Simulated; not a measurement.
# Sr4H4Br4, r2SCAN: a self-consistent calculation at fixed positions

Program: an electronic-structure code (development build), plane waves with its own PAW datasets. The cell is a slab in vacuum. It was generated, and needn't be a real material.

## Input

Lengths are in Å, energies in eV and positions fractional. Keys for the starting density, mixing and convergence are left out.

```yaml
crystal:
  lattice:
    - [7.520852, 0.0, 0.0]
    - [0.006005, 4.362788, 0.0]
    - [0.0, 0.0, 23.60544238]
  atoms:
    - { symbol: Sr, position: [0.150119, 0.996481, 0.3602689] }
    - { symbol: Sr, position: [0.152581, 0.00235, 0.54642825] }
    - { symbol: Sr, position: [0.842104, 0.500959, 0.45389919] }
    - { symbol: Sr, position: [0.839308, 0.502088, 0.63790006] }
    - { symbol: H, position: [0.997794, 0.990058, 0.45678421] }
    - { symbol: H, position: [0.010241, 0.017581, 0.63991355] }
    - { symbol: H, position: [0.999818, 0.485119, 0.36008645] }
    - { symbol: H, position: [0.989721, 0.514163, 0.54421113] }
    - { symbol: Br, position: [0.67746, 0.001657, 0.36169024] }
    - { symbol: Br, position: [0.680724, 0.999032, 0.54650644] }
    - { symbol: Br, position: [0.323305, 0.501992, 0.4527214] }
    - { symbol: Br, position: [0.31349, 0.490566, 0.63829836] }
kpoints:
  mp_grid: { grid: [3, 4, 1], shift: [0.0, 0.5, 0.0] }
magnetization:
  spin_polarized: false
scf:
  occupations: { method: fermi_dirac, width: 0.0251 }
  lower_state_search: "off"
hamiltonian:
  pseudopotentials: { kind: paw }
  xc: r2scan
efield:
  axis: 3
  dipole_correction: true
  amplitude: -0.112
basis:
  ecutwfc: 500
```

## Result

- Free energy: -25471.7078 eV per cell, -2122.6423 eV per atom (its zero depends on the PAW datasets)
- Energy extrapolated to zero smearing: -25471.7078 eV per cell
- Valence electrons: 72
- k-points at the start of the run: 6
- Spin: not polarised

Electrons near each atom are the smooth valence density's integral over a sphere (radii in Å: Sr 1.40, H 0.66, Br 1.40). The spheres may overlap, only waves up to 11 Å⁻¹ are summed, and the values aren't ionic charges.

| Atom | Electrons |
|---|---|
| Sr 1 | 7.93 |
| Sr 2 | 7.97 |
| Sr 3 | 7.97 |
| Sr 4 | 7.93 |
| H 5 | 0.68 |
| H 6 | 0.64 |
| H 7 | 0.65 |
| H 8 | 0.68 |
| Br 9 | 6.08 |
| Br 10 | 6.11 |
| Br 11 | 6.10 |
| Br 12 | 6.08 |

Long-wave Fourier components of the smooth valence density, as the integral over the cell of the density times exp(-iG·r), in electrons:

| h k l | d, Å | Re | Im |
|---|---|---|---|
| 0 0 1 | 23.605 | -56.9 | -0.05 |
| 0 0 2 | 11.803 | 22.7 | -0.04 |
| 0 0 3 | 7.869 | 7.09 | 0.22 |
| 1 0 0 | 7.521 | 12.4 | 0.40 |
| 1 0 1 | 7.166 | -10.5 | -0.40 |
| 1 0 -1 | 7.166 | -9.28 | -0.43 |
| 1 0 2 | 6.343 | 4.66 | 0.28 |
| 1 0 -2 | 6.343 | 3.36 | 0.56 |
| 0 0 4 | 5.901 | -16.1 | -0.30 |
| 1 0 3 | 5.437 | 1.61 | 0.06 |
| 1 0 -3 | 5.437 | 0.90 | -0.66 |
| 0 0 5 | 4.721 | 6.23 | 0.14 |
| 1 0 4 | 4.643 | -5.16 | -0.45 |
| 1 0 -4 | 4.643 | -0.55 | 0.58 |

This state isn't known to be the ground state.
